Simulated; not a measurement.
# F6CoNb, PBE: a self-consistent calculation at fixed positions

Program: an electronic-structure code (development build), plane waves with its own PAW datasets. The cell is a known structure type with other elements put in, then strained and with its atoms displaced. It was generated, and needn't be a real material.

## Input

Lengths are in Å, energies in eV and positions fractional. Keys for the starting density, mixing and convergence are left out.

```yaml
crystal:
  lattice:
    - [2.814613, 4.633214, 0.180803]
    - [-2.662753, 4.545538, 0.122505]
    - [0.000341, -2.90651, 4.65641]
  atoms:
    - { symbol: F, position: [0.328777, 0.190104, 0.250591] }
    - { symbol: F, position: [0.763217, 0.353084, 0.284657] }
    - { symbol: F, position: [0.168045, 0.733061, 0.253599] }
    - { symbol: F, position: [0.672884, 0.810325, 0.739339] }
    - { symbol: F, position: [0.249483, 0.636673, 0.724707] }
    - { symbol: F, position: [0.823113, 0.265283, 0.740347] }
    - { symbol: Co, position: [0.018104, 0.984518, 0.013574], spin: 3, spin_axis: [6.0e-05, -0.52951, 0.8483] }
    - { symbol: Nb, position: [0.511997, 0.54577, 0.547471], spin: -1, spin_axis: [6.0e-05, -0.52951, 0.8483] }
kpoints:
  mp_grid: { grid: [4, 4, 4], shift: [0.0, 0.5, 0.0] }
magnetization:
  noncollinear: true
  spin_orbit: false
scf:
  occupations: { method: gaussian, width: 0.2216 }
hamiltonian:
  pseudopotentials: { kind: paw }
  xc: pbe
basis:
  ecutwfc: 420
```

## Result

- Free energy: -14530.9442 eV per cell, -1816.3680 eV per atom (its zero depends on the PAW datasets)
- Energy extrapolated to zero smearing: -14530.9051 eV per cell
- Valence electrons: 72
- k-points at the start of the run: 32
- Spin: spinor wavefunctions
- Total spin moment of the cell: about (0.0, -1.1, 1.7) μB

Electrons near each atom are the smooth valence density's integral over a sphere (radii in Å: F 0.96, Co 1.39, Nb 1.40). The spheres may overlap, only waves up to 11 Å⁻¹ are summed, and the values aren't ionic charges. The spin moments are the program's own, under a smooth weight round each atom that overlaps its neighbours', so an atom can show some of a neighbour's spin and they needn't add up to the total.

| Atom | Electrons | Spin moment (x, y, z), μB |
|---|---|---|
| F 1 | 6.70 | 0.00, -0.04, 0.07 |
| F 2 | 6.72 | 0.00, -0.02, 0.03 |
| F 3 | 6.74 | 0.00, -0.05, 0.09 |
| F 4 | 6.87 | 0.00, -0.01, 0.02 |
| F 5 | 6.79 | 0.00, -0.01, 0.02 |
| F 6 | 6.75 | 0.00, -0.01, 0.01 |
| Co 7 | 16.35 | 0.00, -1.16, 1.86 |
| Nb 8 | 12.58 | 0.00, 0.15, -0.25 |

Long-wave Fourier components of the smooth valence density, as its integral over the cell times exp(-iG·r), in electrons:

| h k l | d, Å | Re | Im |
|---|---|---|---|
| 0 0 1 | 4.749 | 2.31 | 1.25 |
| 1 0 0 | 4.590 | 5.85 | -0.86 |
| 0 1 0 | 4.429 | 1.15 | 3.47 |
| 1 1 -1 | 4.281 | 3.48 | 1.53 |
| 1 1 0 | 3.971 | 28.9 | -2.85 |
| 1 0 -1 | 3.871 | 31.2 | 1.15 |
| 0 1 -1 | 3.857 | 31.5 | 3.10 |
| 1 0 1 | 2.925 | 9.49 | -6.25 |
| 0 1 1 | 2.846 | 11.2 | -3.45 |
| 1 -1 0 | 2.737 | 6.33 | -0.96 |
| 1 1 -2 | 2.728 | 10.1 | 2.07 |
| 2 1 -1 | 2.703 | 4.93 | -0.62 |
| 1 2 -1 | 2.632 | 3.32 | 0.33 |
| 1 1 1 | 2.493 | 5.86 | 2.86 |

This state isn't known to be the ground state.
